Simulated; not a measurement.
# Cr8Zr4, r2SCAN: a self-consistent calculation at fixed positions

Program: an electronic-structure code (development build), plane waves with its own PAW datasets. The cell is a known structure type with other elements put in, at an estimated volume. It was generated, and needn't be a real material.

## Input

Lengths are in Å, energies in eV and positions fractional. Keys for the starting density, mixing and convergence are left out.

```yaml
crystal:
  lattice:
    - [5.084618, 0.0, 0.0]
    - [-2.542309, 4.403412, 0.0]
    - [0.0, 0.0, 8.354491]
  atoms:
    - { symbol: Cr, position: [0.833, 0.666, 0.25] }
    - { symbol: Cr, position: [0.167, 0.833, 0.75] }
    - { symbol: Cr, position: [0.334, 0.167, 0.25] }
    - { symbol: Cr, position: [0.167, 0.334, 0.75] }
    - { symbol: Cr, position: [0.833, 0.167, 0.25] }
    - { symbol: Cr, position: [0.666, 0.833, 0.75] }
    - { symbol: Zr, position: [0.3333, 0.6667, 0.056] }
    - { symbol: Zr, position: [0.6666, 0.3333, 0.556] }
    - { symbol: Zr, position: [0.3333, 0.6667, 0.444] }
    - { symbol: Zr, position: [0.6667, 0.3334, 0.944] }
    - { symbol: Cr, position: [0.0, 0.0, 0.0] }
    - { symbol: Cr, position: [0.0, 0.0, 0.5] }
kpoints:
  mp_grid: { grid: [4, 4, 2], shift: [0.0, 0.0, 0.0] }
magnetization:
  spin_polarized: false
scf:
  occupations: { method: methfessel_paxton, width: 0.0436 }
  lower_state_search: "off"
hamiltonian:
  pseudopotentials: { kind: paw }
  xc: r2scan
basis:
  ecutwfc: 500
```

## Result

- Free energy: -43839.2047 eV per cell, -3653.2671 eV per atom (its zero depends on the PAW datasets)
- Energy extrapolated to zero smearing: -43839.2029 eV per cell
- Valence electrons: 160
- k-points at the start of the run: 14
- Spin: not polarised

Electrons near each atom are the smooth valence density's integral over a sphere (radii in Å: Cr 1.40, Zr 1.40). The spheres may overlap, only waves up to 11 Å⁻¹ are summed, and the values aren't ionic charges.

| Atom | Electrons |
|---|---|
| Cr 1 | 13.66 |
| Cr 2 | 13.66 |
| Cr 3 | 13.66 |
| Cr 4 | 13.66 |
| Cr 5 | 13.66 |
| Cr 6 | 13.66 |
| Zr 7 | 10.08 |
| Zr 8 | 10.08 |
| Zr 9 | 10.08 |
| Zr 10 | 10.08 |
| Cr 11 | 13.66 |
| Cr 12 | 13.66 |

Long-wave Fourier components of the smooth valence density, as its integral over the cell times exp(-iG·r), in electrons:

| h k l | d, Å | Re | Im |
|---|---|---|---|
| 0 1 0 | 4.403 | 17.4 | 0.00 |
| 1 0 0 | 4.403 | 17.4 | 0.00 |
| 1 -1 0 | 4.403 | 17.4 | -0.01 |
| 0 0 2 | 4.177 | -20.3 | 0.00 |
| 0 1 1 | 3.895 | -9.82 | 0.00 |
| 0 1 -1 | 3.895 | 9.81 | 0.00 |
| 1 0 1 | 3.895 | 9.82 | 0.00 |
| 1 0 -1 | 3.895 | -9.81 | 0.00 |
| 1 -1 1 | 3.895 | -9.81 | 0.00 |
| 1 -1 -1 | 3.895 | 9.81 | 0.00 |
| 0 1 2 | 3.031 | 0.51 | 0.00 |
| 0 1 -2 | 3.031 | 0.51 | 0.00 |
| 1 0 2 | 3.031 | 0.51 | 0.00 |
| 1 0 -2 | 3.031 | 0.51 | 0.00 |

This state isn't known to be the ground state.
